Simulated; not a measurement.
# Th2TeN2, PBE: a self-consistent calculation at fixed positions

Program: an electronic-structure code (development build), plane waves with its own PAW datasets. The cell matches entry 2106252 of the Crystallography Open Database, at 1.047 times its volume per atom.

## Input

Lengths are in Å, energies in eV and positions fractional. Keys for the starting density, mixing and convergence are left out.

```yaml
crystal:
  lattice:
    - [0.0, 4.156892, 0.0]
    - [4.156892, 0.0, 0.0]
    - [2.078446, 2.078446, -6.607123]
  atoms:
    - { symbol: Th, position: [0.344, 0.344, 0.312] }
    - { symbol: Th, position: [0.656, 0.656, 0.688] }
    - { symbol: Te, position: [0.0, 0.0, 0.0] }
    - { symbol: "N", position: [0.25, 0.75, 0.5] }
    - { symbol: "N", position: [0.75, 0.25, 0.5] }
kpoints:
  mp_grid: { grid: [5, 5, 3], shift: [0.0, 0.0, 0.0] }
magnetization:
  spin_polarized: false
scf:
  occupations: { method: fermi_dirac }
  lower_state_search: "off"
hamiltonian:
  pseudopotentials: { kind: paw }
  xc: pbe
basis:
  ecutwfc: 420
```

## Result

- Free energy: -34223.9540 eV per cell, -6844.7908 eV per atom (its zero depends on the PAW datasets)
- Energy extrapolated to zero smearing: -34223.9538 eV per cell
- Valence electrons: 50
- k-points at the start of the run: 24
- Spin: not polarised

Electrons near each atom are the smooth valence density's integral over a sphere (radii in Å: Th 1.40, Te 1.40, N 1.02). The spheres may overlap, only waves up to 11 Å⁻¹ are summed, and the values aren't ionic charges.

| Atom | Electrons |
|---|---|
| Th 1 | 8.59 |
| Th 2 | 8.59 |
| Te 3 | 14.18 |
| N 4 | 4.88 |
| N 5 | 4.88 |

Long-wave Fourier components of the smooth valence density, as its integral over the cell times exp(-iG·r), in electrons:

| h k l | d, Å | Re | Im |
|---|---|---|---|
| 0 0 1 | 6.607 | -2.45 | 0.00 |
| 0 1 0 | 3.965 | 4.98 | 0.00 |
| 0 1 1 | 3.965 | 4.98 | 0.00 |
| 1 0 0 | 3.965 | 4.98 | 0.00 |
| 1 0 1 | 3.965 | 4.98 | 0.00 |
| 0 0 2 | 3.304 | 11.3 | 0.00 |
| 0 1 2 | 3.023 | 17.2 | 0.00 |
| 0 1 -1 | 3.023 | 17.2 | 0.00 |
| 1 0 2 | 3.023 | 17.2 | 0.00 |
| 1 0 -1 | 3.023 | 17.2 | 0.00 |
| 1 1 1 | 2.939 | 9.65 | 0.00 |
| 1 -1 0 | 2.939 | 9.65 | 0.00 |
| 1 1 0 | 2.686 | 12.5 | 0.00 |
| 1 1 2 | 2.686 | 12.5 | 0.00 |

This state isn't known to be the ground state.
